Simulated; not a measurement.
# Er2Cl6, a composed functional: a self-consistent calculation at fixed positions

Program: an electronic-structure code (development build), plane waves with its own PAW datasets. The cell is a known structure type with other elements put in, at an estimated volume. It was generated, and needn't be a real material.

## Input

Lengths are in Å, energies in eV and positions fractional. Keys for the starting density, mixing and convergence are left out.

```yaml
crystal:
  lattice:
    - [7.2054675, 0.0, 0.0]
    - [-3.60273325, 6.24012304, 0.0]
    - [0.0, 0.0, 4.01717269]
  atoms:
    - { symbol: Er, position: [0.3333, 0.6667, 0.25] }
    - { symbol: Er, position: [0.6666, 0.3333, 0.75] }
    - { symbol: Cl, position: [0.39, 0.3027, 0.25] }
    - { symbol: Cl, position: [0.0873, 0.39, 0.75] }
    - { symbol: Cl, position: [0.6973, 0.0873, 0.25] }
    - { symbol: Cl, position: [0.61, 0.6973, 0.75] }
    - { symbol: Cl, position: [0.9127, 0.61, 0.25] }
    - { symbol: Cl, position: [0.3027, 0.9127, 0.75] }
kpoints:
  mp_grid: { grid: [3, 3, 5], shift: [0.0, 0.0, 0.0] }
magnetization:
  spin_polarized: false
scf:
  occupations: { method: fermi_dirac }
hamiltonian:
  pseudopotentials: { kind: paw }
  xc: { exchange: r2scan, correlation: pbe }
basis:
  ecutwfc: 500
```

## Result

- Free energy: -30709.9614 eV per cell, -3838.7452 eV per atom (its zero depends on the PAW datasets)
- Energy extrapolated to zero smearing: -30709.5615 eV per cell
- Valence electrons: 86
- k-points at the start of the run: 23 (the crystal's symmetry wasn't imposed)
- Spin: not polarised

Electrons near each atom are the smooth valence density's integral over a sphere (radii in Å: Er 1.40, Cl 1.28). The spheres may overlap, only waves up to 11 Å⁻¹ are summed, and the values aren't ionic charges.

| Atom | Electrons |
|---|---|
| Er 1 | 19.74 |
| Er 2 | 19.74 |
| Cl 3 | 6.30 |
| Cl 4 | 6.30 |
| Cl 5 | 6.30 |
| Cl 6 | 6.30 |
| Cl 7 | 6.30 |
| Cl 8 | 6.30 |

Long-wave Fourier components of the smooth valence density, as the integral over the cell of the density times exp(-iG·r), in electrons:

| h k l | d, Å | Re | Im |
|---|---|---|---|
| 0 1 0 | 6.240 | -22.2 | 0.00 |
| 1 0 0 | 6.240 | -22.2 | -0.01 |
| 1 -1 0 | 6.240 | -22.2 | -0.01 |
| 1 1 0 | 3.603 | 22.1 | 0.01 |
| 1 -2 0 | 3.603 | 22.1 | 0.01 |
| 2 -1 0 | 3.603 | 22.1 | 0.02 |
| 0 1 1 | 3.378 | 19.8 | -0.01 |
| 0 1 -1 | 3.378 | -19.8 | -0.01 |
| 1 0 1 | 3.378 | -19.8 | 0.00 |
| 1 0 -1 | 3.378 | 19.8 | 0.02 |
| 1 -1 1 | 3.378 | 19.8 | 0.00 |
| 1 -1 -1 | 3.378 | -19.8 | -0.02 |
| 0 2 0 | 3.120 | -15.7 | 0.00 |
| 2 0 0 | 3.120 | -15.7 | -0.01 |

This state isn't known to be the ground state. Spin polarisation was switched off, and a magnetic state may lie much lower.
